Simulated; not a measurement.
# KAg2Li4Sb, PBE: a self-consistent calculation at fixed positions

Program: an electronic-structure code (development build), plane waves with its own PAW datasets. The cell is a known structure type with other elements put in, at an estimated volume. It was generated, and needn't be a real material.

## Input

Lengths are in Å, energies in eV and positions fractional. Keys for the starting density, mixing and convergence are left out.

```yaml
crystal:
  lattice:
    - [-3.200513, 3.200513, 3.92186]
    - [3.200513, -3.200513, 3.92186]
    - [3.200513, 3.200513, -3.92186]
  atoms:
    - { symbol: K, position: [0.0, 0.0, 0.0] }
    - { symbol: Ag, position: [0.75, 0.25, 0.5] }
    - { symbol: Ag, position: [0.25, 0.75, 0.5] }
    - { symbol: Li, position: [0.857, 0.459, 0.0] }
    - { symbol: Li, position: [0.541, 0.541, 0.398] }
    - { symbol: Li, position: [0.459, 0.857, 0.0] }
    - { symbol: Li, position: [0.143, 0.143, 0.602] }
    - { symbol: Sb, position: [0.5, 0.5, 0.0] }
kpoints:
  mp_grid: { grid: [4, 4, 4], shift: [0.5, 0.5, 0.5] }
magnetization:
  spin_polarized: false
scf:
  occupations: { method: fermi_dirac }
  lower_state_search: "off"
hamiltonian:
  pseudopotentials: { kind: paw }
  xc: pbe
basis:
  ecutwfc: 420
```

## Result

- Free energy: -24018.9651 eV per cell, -3002.3706 eV per atom (its zero depends on the PAW datasets)
- Energy extrapolated to zero smearing: -24018.9329 eV per cell
- Valence electrons: 74
- k-points at the start of the run: 11
- Spin: not polarised

Electrons near each atom are the smooth valence density's integral over a sphere (radii in Å: K 1.40, Ag 1.40, Li 1.40, Sb 1.40). The spheres may overlap, only waves up to 11 Å⁻¹ are summed, and the values aren't ionic charges.

| Atom | Electrons |
|---|---|
| K 1 | 7.87 |
| Ag 2 | 18.09 |
| Ag 3 | 18.09 |
| Li 4 | 3.23 |
| Li 5 | 3.23 |
| Li 6 | 3.23 |
| Li 7 | 3.23 |
| Sb 8 | 13.43 |

Long-wave Fourier components of the smooth valence density, as its integral over the cell times exp(-iG·r), in electrons:

| h k l | d, Å | Re | Im |
|---|---|---|---|
| 0 1 0 | 4.959 | -7.00 | 0.00 |
| 0 1 -1 | 4.959 | -7.00 | 0.00 |
| 1 0 0 | 4.959 | -7.00 | 0.00 |
| 1 0 -1 | 4.959 | -7.00 | 0.00 |
| 0 0 1 | 4.526 | -12.3 | 0.00 |
| 1 -1 0 | 4.526 | -12.3 | 0.00 |
| 1 1 -1 | 3.922 | -16.1 | 0.00 |
| 1 -1 1 | 3.200 | 35.2 | 0.00 |
| 1 -1 -1 | 3.200 | 35.2 | 0.00 |
| 0 2 -1 | 2.964 | 38.5 | 5.95 |
| 1 1 0 | 2.964 | 38.5 | -5.95 |
| 1 1 -2 | 2.964 | 38.5 | -5.95 |
| 2 0 -1 | 2.964 | 38.5 | 5.95 |
| 0 1 1 | 2.689 | -2.51 | 3.27 |

This state isn't known to be the ground state.
